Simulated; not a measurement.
# Rb2Li2Cr2O8, PBEsol: a self-consistent calculation at fixed positions

Program: an electronic-structure code (development build), plane waves with its own PAW datasets. The cell matches entry 2100905 of the Crystallography Open Database, at 0.983 times its volume per atom.

## Input

Lengths are in Å, energies in eV and positions fractional. Keys for the starting density, mixing and convergence are left out.

```yaml
crystal:
  lattice:
    - [5.42249505, 0.0, 0.0]
    - [-2.71124752, 4.69602192, 0.0]
    - [0.0, 0.0, 9.09980784]
  atoms:
    - { symbol: Rb, position: [0.0, 0.0, 0.0] }
    - { symbol: Rb, position: [0.0, 0.0, 0.5] }
    - { symbol: Li, position: [0.3333, 0.6667, 0.18] }
    - { symbol: Li, position: [0.6667, 0.3333, 0.68] }
    - { symbol: Cr, position: [0.3333, 0.6667, 0.7925] }
    - { symbol: Cr, position: [0.6667, 0.3333, 0.2925] }
    - { symbol: O, position: [0.3333, 0.6667, 0.9678] }
    - { symbol: O, position: [0.6667, 0.3333, 0.4678] }
    - { symbol: O, position: [0.3973, 0.3613, 0.2337] }
    - { symbol: O, position: [0.6387, 0.036, 0.2337] }
    - { symbol: O, position: [0.964, 0.6027, 0.2337] }
    - { symbol: O, position: [0.3613, 0.3973, 0.7337] }
    - { symbol: O, position: [0.036, 0.6387, 0.7337] }
    - { symbol: O, position: [0.6027, 0.964, 0.7337] }
kpoints:
  mp_grid: { grid: [4, 4, 2], shift: [0.0, 0.0, 0.0] }
magnetization:
  spin_polarized: true
scf:
  occupations: { method: fermi_dirac }
hamiltonian:
  pseudopotentials: { kind: paw }
  xc: pbesol
basis:
  ecutwfc: 420
```

## Result

- Free energy: -18033.5509 eV per cell, -1288.1108 eV per atom (its zero depends on the PAW datasets)
- Energy extrapolated to zero smearing: -18033.5509 eV per cell
- Valence electrons: 100
- k-points at the start of the run: 14
- Spin: collinear, with every site's spin moment under 0.01 μB

Electrons near each atom are the smooth valence density's integral over a sphere (radii in Å: Rb 1.40, Li 1.40, Cr 1.40, O 0.95). The spheres may overlap, only waves up to 11 Å⁻¹ are summed, and the values aren't ionic charges.

| Atom | Electrons |
|---|---|
| Rb 1 | 7.45 |
| Rb 2 | 7.45 |
| Li 3 | 3.78 |
| Li 4 | 3.78 |
| Cr 5 | 17.30 |
| Cr 6 | 17.30 |
| O 7 | 5.75 |
| O 8 | 5.75 |
| O 9 | 5.71 |
| O 10 | 5.71 |
| O 11 | 5.71 |
| O 12 | 5.71 |
| O 13 | 5.71 |
| O 14 | 5.71 |

Long-wave Fourier components of the smooth valence density, as its integral over the cell times exp(-iG·r), in electrons:

| h k l | d, Å | Re | Im |
|---|---|---|---|
| 0 1 0 | 4.696 | -11.6 | 0.00 |
| 1 0 0 | 4.696 | -11.6 | 0.00 |
| 1 -1 0 | 4.696 | -11.6 | 0.00 |
| 0 0 2 | 4.550 | -31.7 | 5.58 |
| 1 0 1 | 4.173 | 20.6 | -15.1 |
| 1 0 -1 | 4.173 | -20.6 | -15.1 |
| 0 1 1 | 4.173 | -20.6 | 15.1 |
| 0 1 -1 | 4.173 | 20.6 | 15.1 |
| 1 -1 1 | 4.173 | -20.6 | 15.1 |
| 1 -1 -1 | 4.173 | 20.6 | 15.1 |
| 0 1 2 | 3.268 | 18.8 | -4.35 |
| 0 1 -2 | 3.268 | 18.8 | 4.35 |
| 1 0 2 | 3.268 | 18.8 | -4.35 |
| 1 0 -2 | 3.268 | 18.8 | 4.35 |

This state isn't known to be the ground state.
